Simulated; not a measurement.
# SrO, PBEsol with spin-orbit coupling: a self-consistent calculation at fixed positions

Program: an electronic-structure code (development build), plane waves with its own PAW datasets. The cell is a known structure type with other elements put in, at an estimated volume, with no exact symmetry. It was generated, and needn't be a real material.

## Input

Lengths are in Å, energies in eV and positions fractional. Keys for the starting density, mixing and convergence are left out.

```yaml
crystal:
  lattice:
    - [-0.00976164, 2.58274442, 2.5679536]
    - [2.58794825, -0.02469536, 2.58288732]
    - [2.60253763, 2.61226653, -0.03928474]
  atoms:
    - { symbol: Sr, position: [0.89684, 0.060171, 0.037707] }
    - { symbol: O, position: [0.522152, 0.418978, 0.460072] }
kpoints:
  mp_grid: { grid: [6, 6, 6], shift: [0.5, 0.0, 0.5] }
magnetization:
  noncollinear: true
  spin_orbit: true
scf:
  occupations: { method: fermi_dirac }
hamiltonian:
  pseudopotentials: { kind: paw_fr }
  xc: pbesol
basis:
  ecutwfc: 420
```

## Result

- Free energy: -4056.0501 eV per cell, -2028.0251 eV per atom (its zero depends on the PAW datasets)
- Energy extrapolated to zero smearing: -4056.0501 eV per cell
- Valence electrons: 16
- k-points at the start of the run: 108
- Spin: spinor wavefunctions, with every site's spin moment under 0.01 μB

Electrons near each atom are the smooth valence density's integral over a sphere (radii in Å: Sr 1.40, O 0.95). The spheres may overlap, only waves up to 11 Å⁻¹ are summed, and the values aren't ionic charges.

| Atom | Electrons |
|---|---|
| Sr 1 | 8.36 |
| O 2 | 5.66 |

Long-wave Fourier components of the smooth valence density, as its integral over the cell times exp(-iG·r), in electrons:

| h k l | d, Å | Re | Im |
|---|---|---|---|
| 0 0 1 | 3.036 | 0.14 | -2.24 |
| 0 1 0 | 3.014 | 0.38 | -3.98 |
| 1 0 0 | 2.991 | -0.79 | 3.45 |
| 1 1 1 | 2.976 | 0.93 | -2.48 |
| 1 0 1 | 2.609 | 7.72 | 2.03 |
| 0 1 1 | 2.600 | 6.17 | 0.67 |
| 1 1 0 | 2.595 | 7.59 | 2.53 |
| 0 1 -1 | 1.859 | 4.42 | 0.41 |
| 1 0 -1 | 1.845 | 3.58 | 0.38 |
| 1 1 2 | 1.843 | 3.44 | 1.67 |
| 1 -1 0 | 1.840 | 3.02 | -0.06 |
| 1 2 1 | 1.828 | 2.75 | 1.76 |
| 2 1 1 | 1.821 | 3.63 | 2.29 |
| 1 0 2 | 1.583 | -0.82 | -0.49 |

This state isn't known to be the ground state.
